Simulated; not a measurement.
# W2Si2Sm2, PBE +U with spin-orbit coupling: a self-consistent calculation at fixed positions

Program: an electronic-structure code (development build), plane waves with its own PAW datasets. The cell is a known structure type with other elements put in, at an estimated volume. It was generated, and needn't be a real material.

## Input

Lengths are in Å, energies in eV and positions fractional. Keys for the starting density, mixing and convergence are left out.

```yaml
crystal:
  lattice:
    - [4.276396, 0.0, 0.0]
    - [-2.138198, 3.703471, 0.0]
    - [0.0, 0.0, 7.836483]
  atoms:
    - { symbol: W, position: [0.3333, 0.6667, 0.25] }
    - { symbol: W, position: [0.6666, 0.3333, 0.75] }
    - { symbol: Si, position: [0.3333, 0.6667, 0.75] }
    - { symbol: Si, position: [0.6666, 0.3333, 0.25] }
    - { symbol: Sm, position: [0.0, 0.0, 0.0] }
    - { symbol: Sm, position: [0.0, 0.0, 0.5] }
kpoints:
  mp_grid: { grid: [5, 5, 3], shift: [0.0, 0.0, 0.0] }
magnetization:
  noncollinear: true
  spin_orbit: true
scf:
  occupations: { method: fermi_dirac, width: 0.0176 }
hamiltonian:
  pseudopotentials: { kind: paw_fr }
  xc: pbe
  hubbard:
    projectors: all-electron-ortho-atomic
    sites: [{ species: W, l: d, u: 5.97, j: 0.55 }]
basis:
  ecutwfc: 420
```

## Result

- Free energy: -38576.7243 eV per cell, -6429.4541 eV per atom (its zero depends on the PAW datasets)
- Energy extrapolated to zero smearing: -38576.7214 eV per cell
- Valence electrons: 68
- k-points at the start of the run: 18
- Spin: spinor wavefunctions, with every site's spin moment under 0.01 μB

Electrons near each atom are the smooth valence density's integral over a sphere (radii in Å: W 1.40, Si 1.40, Sm 1.40). The spheres may overlap, only waves up to 11 Å⁻¹ are summed, and the values aren't ionic charges.

| Atom | Electrons |
|---|---|
| W 1 | 12.52 |
| W 2 | 12.52 |
| Si 3 | 3.71 |
| Si 4 | 3.71 |
| Sm 5 | 13.79 |
| Sm 6 | 13.79 |

Eigenvalues of the Hubbard occupation matrices (spin and orbital together):

- W 1 5d: 0.23 0.23 0.30 0.30 0.35 0.35 0.79 0.79 0.84 0.84
- W 2 5d: 0.23 0.23 0.30 0.30 0.35 0.35 0.79 0.79 0.84 0.84

Long-wave Fourier components of the smooth valence density, as its integral over the cell times exp(-iG·r), in electrons:

| h k l | d, Å | Re | Im |
|---|---|---|---|
| 0 0 2 | 3.918 | -1.27 | 0.00 |
| 0 1 0 | 3.704 | 9.99 | 0.00 |
| 1 0 0 | 3.704 | 9.98 | 0.00 |
| 1 -1 0 | 3.704 | 9.98 | 0.00 |
| 0 1 1 | 3.348 | 11.7 | 0.00 |
| 0 1 -1 | 3.348 | -11.7 | 0.00 |
| 1 0 1 | 3.348 | -11.7 | 0.00 |
| 1 0 -1 | 3.348 | 11.7 | 0.00 |
| 1 -1 1 | 3.348 | 11.7 | 0.00 |
| 1 -1 -1 | 3.348 | -11.7 | 0.00 |
| 0 1 2 | 2.692 | 22.6 | 0.00 |
| 0 1 -2 | 2.692 | 22.6 | 0.00 |
| 1 0 2 | 2.692 | 22.6 | 0.00 |
| 1 0 -2 | 2.692 | 22.6 | 0.00 |

A later search on this cell and these settings reached a lower state, so the state above isn't the ground state. An open f shell has many self-consistent states, and a run often ends in a higher one.
